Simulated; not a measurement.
# NiTiSb, a composed functional: a self-consistent calculation at fixed positions

Program: an electronic-structure code (development build), plane waves with its own PAW datasets. The cell is strained, with displaced atoms. It was generated, and needn't be a real material.

## Input

Lengths are in Å, energies in eV and positions fractional. Keys for the starting density, mixing and convergence are left out.

```yaml
crystal:
  lattice:
    - [0.04875, 2.967083, 2.969396]
    - [3.010341, -0.000741, 3.018887]
    - [3.036668, 3.042901, -0.027069]
  atoms:
    - { symbol: Ni, position: [0.940163, 0.093171, 0.048365] }
    - { symbol: Ti, position: [0.304419, 0.186033, 0.283691] }
    - { symbol: Sb, position: [0.819071, 0.658759, 0.679881] }
kpoints:
  mp_grid: { grid: [5, 5, 5], shift: [0.5, 0.0, 0.5] }
magnetization:
  spin_polarized: false
scf:
  occupations: { method: fermi_dirac }
  lower_state_search: "off"
hamiltonian:
  pseudopotentials: { kind: paw }
  xc: { exchange: rpw86, correlation: lda }
basis:
  ecutwfc: 420
```

## Result

- Free energy: -15032.6641 eV per cell, -5010.8880 eV per atom (its zero depends on the PAW datasets)
- Energy extrapolated to zero smearing: -15032.6184 eV per cell
- Valence electrons: 45
- k-points at the start of the run: 63
- Spin: not polarised

Electrons near each atom are the smooth valence density's integral over a sphere (radii in Å: Ni 1.38, Ti 1.40, Sb 1.40). The spheres may overlap, only waves up to 11 Å⁻¹ are summed, and the values aren't ionic charges.

| Atom | Electrons |
|---|---|
| Ni 1 | 18.48 |
| Ti 2 | 11.09 |
| Sb 3 | 13.73 |

Long-wave Fourier components of the smooth valence density, as its integral over the cell times exp(-iG·r), in electrons:

| h k l | d, Å | Re | Im |
|---|---|---|---|
| 0 0 1 | 3.518 | 7.92 | -3.30 |
| 0 1 0 | 3.477 | 9.94 | -7.22 |
| 1 1 1 | 3.476 | 19.5 | -7.48 |
| 1 0 0 | 3.402 | 14.9 | 6.73 |
| 1 1 0 | 3.007 | -2.78 | -4.56 |
| 1 0 1 | 3.004 | -1.48 | 4.85 |
| 0 1 1 | 2.998 | -3.33 | -19.6 |
| 0 1 -1 | 2.153 | 21.5 | 0.83 |
| 1 1 2 | 2.149 | 15.9 | -4.60 |
| 1 2 1 | 2.132 | 12.7 | -2.77 |
| 1 0 -1 | 2.115 | 17.7 | 1.49 |
| 2 1 1 | 2.098 | 21.5 | -3.03 |
| 1 -1 0 | 2.096 | 13.3 | 0.27 |
| 1 0 2 | 1.835 | 14.8 | -3.70 |

This state isn't known to be the ground state.
